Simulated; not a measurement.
# AlP, PBE: a self-consistent calculation at fixed positions

Program: an electronic-structure code (development build), plane waves with its own PAW datasets. The cell is a known structure type with other elements put in, then strained and with its atoms displaced. It was generated, and needn't be a real material.

## Input

Lengths are in Å, energies in eV and positions fractional. Keys for the starting density, mixing and convergence are left out.

```yaml
crystal:
  lattice:
    - [-0.049183, 2.650622, 2.675364]
    - [2.6103, -0.005766, 2.631947]
    - [2.640232, 2.637135, -0.035697]
  atoms:
    - { symbol: Al, position: [0.94697, 0.086327, 0.999961] }
    - { symbol: P, position: [0.274696, 0.11233, 0.296334] }
kpoints:
  mp_grid: { grid: [6, 6, 6], shift: [0.0, 0.0, 0.0] }
magnetization:
  spin_polarized: false
scf:
  occupations: { method: fermi_dirac, width: 0.0139 }
  lower_state_search: "off"
hamiltonian:
  pseudopotentials: { kind: paw }
  xc: pbe
basis:
  ecutwfc: 420
```

## Result

- Free energy: -1293.1521 eV per cell, -646.5761 eV per atom (its zero depends on the PAW datasets)
- Energy extrapolated to zero smearing: -1293.1519 eV per cell
- Valence electrons: 8
- k-points at the start of the run: 112
- Spin: not polarised

Electrons near each atom are the smooth valence density's integral over a sphere (radii in Å: Al 1.40, P 1.39). The spheres may overlap, only waves up to 11 Å⁻¹ are summed, and the values aren't ionic charges.

| Atom | Electrons |
|---|---|
| Al 1 | 2.62 |
| P 2 | 4.96 |

Long-wave Fourier components of the smooth valence density, as its integral over the cell times exp(-iG·r), in electrons:

| h k l | d, Å | Re | Im |
|---|---|---|---|
| 1 0 0 | 3.107 | 0.22 | -1.88 |
| 0 0 1 | 3.086 | -0.02 | -1.97 |
| 0 1 0 | 3.041 | 1.92 | -1.52 |
| 1 1 1 | 3.032 | -0.32 | 1.69 |
| 1 1 0 | 2.671 | -0.79 | -0.97 |
| 0 1 1 | 2.649 | -0.91 | -0.89 |
| 1 0 1 | 2.647 | -0.98 | 0.64 |
| 1 0 -1 | 1.909 | -0.01 | -0.04 |
| 2 1 1 | 1.883 | -0.15 | 0.00 |
| 1 -1 0 | 1.879 | 0.08 | -0.18 |
| 0 1 -1 | 1.877 | 0.06 | 0.18 |
| 1 1 2 | 1.866 | -0.13 | 0.06 |
| 1 2 1 | 1.853 | 0.01 | 0.16 |
| 2 1 0 | 1.623 | -0.19 | -0.34 |

This state isn't known to be the ground state.
